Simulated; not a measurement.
# Br6Au2Rb2, r2SCAN: a self-consistent calculation at fixed positions

Program: an electronic-structure code (development build), plane waves with its own PAW datasets. The cell is strained, with displaced atoms. It was generated, and needn't be a real material.

## Input

Lengths are in Å, energies in eV and positions fractional. Keys for the starting density, mixing and convergence are left out.

```yaml
crystal:
  lattice:
    - [0.006423, 7.345124, 0.099065]
    - [3.107121, -3.594561, 5.443744]
    - [5.404839, 3.602117, -5.527679]
  atoms:
    - { symbol: Br, position: [0.291635, 0.218487, 0.635735] }
    - { symbol: Br, position: [0.710221, 0.792587, 0.37226] }
    - { symbol: Au, position: [0.001355, 0.003676, 0.002603] }
    - { symbol: Rb, position: [0.765137, 0.276205, 0.744758] }
    - { symbol: Rb, position: [0.239124, 0.727231, 0.248868] }
    - { symbol: Au, position: [0.493096, 0.500329, 0.503439] }
    - { symbol: Br, position: [0.287008, 0.251601, 0.158331] }
    - { symbol: Br, position: [0.193508, 0.749414, 0.839419] }
    - { symbol: Br, position: [0.717919, 0.75162, 0.834415] }
    - { symbol: Br, position: [0.809295, 0.246724, 0.16177] }
kpoints:
  mp_grid: { grid: [3, 3, 3], shift: [0.0, 0.5, 0.0] }
magnetization:
  spin_polarized: false
scf:
  occupations: { method: fermi_dirac }
  lower_state_search: "off"
hamiltonian:
  pseudopotentials: { kind: paw }
  xc: r2scan
basis:
  ecutwfc: 500
```

## Result

- Free energy: -49649.7097 eV per cell, -4964.9710 eV per atom (its zero depends on the PAW datasets)
- Energy extrapolated to zero smearing: -49649.7087 eV per cell
- Valence electrons: 98
- k-points at the start of the run: 14
- Spin: not polarised

Electrons near each atom are the smooth valence density's integral over a sphere (radii in Å: Br 1.40, Au 1.40, Rb 1.40). The spheres may overlap, only waves up to 11 Å⁻¹ are summed, and the values aren't ionic charges.

| Atom | Electrons |
|---|---|
| Br 1 | 6.25 |
| Br 2 | 6.20 |
| Au 3 | 17.93 |
| Rb 4 | 7.44 |
| Rb 5 | 7.44 |
| Au 6 | 17.99 |
| Br 7 | 6.11 |
| Br 8 | 6.11 |
| Br 9 | 6.08 |
| Br 10 | 6.15 |

Long-wave Fourier components of the smooth valence density, as its integral over the cell times exp(-iG·r), in electrons:

| h k l | d, Å | Re | Im |
|---|---|---|---|
| 0 0 1 | 7.448 | 4.32 | 0.43 |
| 1 0 0 | 6.193 | -0.25 | -0.85 |
| 0 1 0 | 6.055 | 0.48 | -0.40 |
| 1 -1 1 | 6.040 | -0.15 | -0.30 |
| 1 0 1 | 5.525 | 28.9 | -0.65 |
| 0 1 -1 | 5.522 | 27.9 | 0.56 |
| 1 -1 0 | 5.485 | 28.9 | 1.44 |
| 1 0 -1 | 4.247 | 37.0 | 0.36 |
| 1 -1 2 | 4.165 | 36.6 | -0.10 |
| 0 1 1 | 4.159 | 30.2 | -1.26 |
| 0 0 2 | 3.724 | 9.21 | -1.55 |
| 1 1 0 | 3.689 | 28.9 | 0.44 |
| 2 -1 1 | 3.671 | 29.7 | 1.04 |
| 0 1 -2 | 3.667 | 22.9 | -0.66 |

This state isn't known to be the ground state.
